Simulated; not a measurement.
# Au4P6, r2SCAN: a self-consistent calculation at fixed positions

Program: an electronic-structure code (development build), plane waves with its own PAW datasets. The cell is strained, with displaced atoms. It was generated, and needn't be a real material.

## Input

Lengths are in Å, energies in eV and positions fractional. Keys for the starting density, mixing and convergence are left out.

```yaml
crystal:
  lattice:
    - [5.872047, -0.00458, -0.058021]
    - [2.941664, -7.353851, 0.115817]
    - [1.520738, 0.087823, -4.622767]
  atoms:
    - { symbol: Au, position: [0.087378, 0.808575, 0.941424] }
    - { symbol: Au, position: [0.89634, 0.192734, 0.961249] }
    - { symbol: Au, position: [0.522553, 0.50427, 0.48964] }
    - { symbol: Au, position: [0.999347, 0.488756, 0.485854] }
    - { symbol: P, position: [0.692689, 0.985858, 0.505364] }
    - { symbol: P, position: [0.325662, 0.026381, 0.498578] }
    - { symbol: P, position: [0.576167, 0.242942, 0.794762] }
    - { symbol: P, position: [0.195109, 0.248146, 0.177183] }
    - { symbol: P, position: [0.424829, 0.742716, 0.220417] }
    - { symbol: P, position: [0.796243, 0.76553, 0.758653] }
kpoints:
  mp_grid: { grid: [4, 3, 4], shift: [0.5, 0.5, 0.5] }
magnetization:
  spin_polarized: false
scf:
  occupations: { method: gaussian, width: 0.0336 }
  lower_state_search: "off"
hamiltonian:
  pseudopotentials: { kind: paw }
  xc: r2scan
basis:
  ecutwfc: 500
```

## Result

- Free energy: -57208.3437 eV per cell, -5720.8344 eV per atom (its zero depends on the PAW datasets)
- Energy extrapolated to zero smearing: -57208.3434 eV per cell
- Valence electrons: 106
- k-points at the start of the run: 24
- Spin: not polarised

Electrons near each atom are the smooth valence density's integral over a sphere (radii in Å: Au 1.40, P 1.39). The spheres may overlap, only waves up to 11 Å⁻¹ are summed, and the values aren't ionic charges.

| Atom | Electrons |
|---|---|
| Au 1 | 17.91 |
| Au 2 | 18.07 |
| Au 3 | 18.03 |
| Au 4 | 18.07 |
| P 5 | 5.00 |
| P 6 | 4.70 |
| P 7 | 4.93 |
| P 8 | 4.80 |
| P 9 | 4.56 |
| P 10 | 4.96 |

Long-wave Fourier components of the smooth valence density, as the integral over the cell of the density times exp(-iG·r), in electrons:

| h k l | d, Å | Re | Im |
|---|---|---|---|
| 0 1 0 | 7.347 | -13.7 | -1.11 |
| 1 1 0 | 5.224 | 19.2 | -2.01 |
| 1 0 0 | 5.176 | 19.7 | 3.93 |
| 0 0 1 | 4.605 | -4.63 | 7.13 |
| 1 0 1 | 4.146 | 17.3 | 5.26 |
| 1 1 1 | 4.089 | 16.5 | 10.8 |
| 0 1 -1 | 3.972 | 34.2 | -6.83 |
| 0 1 1 | 3.835 | 30.7 | 4.74 |
| 1 2 0 | 3.701 | -7.20 | 5.26 |
| 0 2 0 | 3.674 | 1.80 | 0.99 |
| 1 -1 0 | 3.650 | -5.35 | -0.55 |
| 1 -1 1 | 3.269 | 1.96 | -0.47 |
| 1 2 1 | 3.187 | 1.06 | -6.89 |
| 1 1 -1 | 3.046 | 25.7 | -2.56 |

This state isn't known to be the ground state.
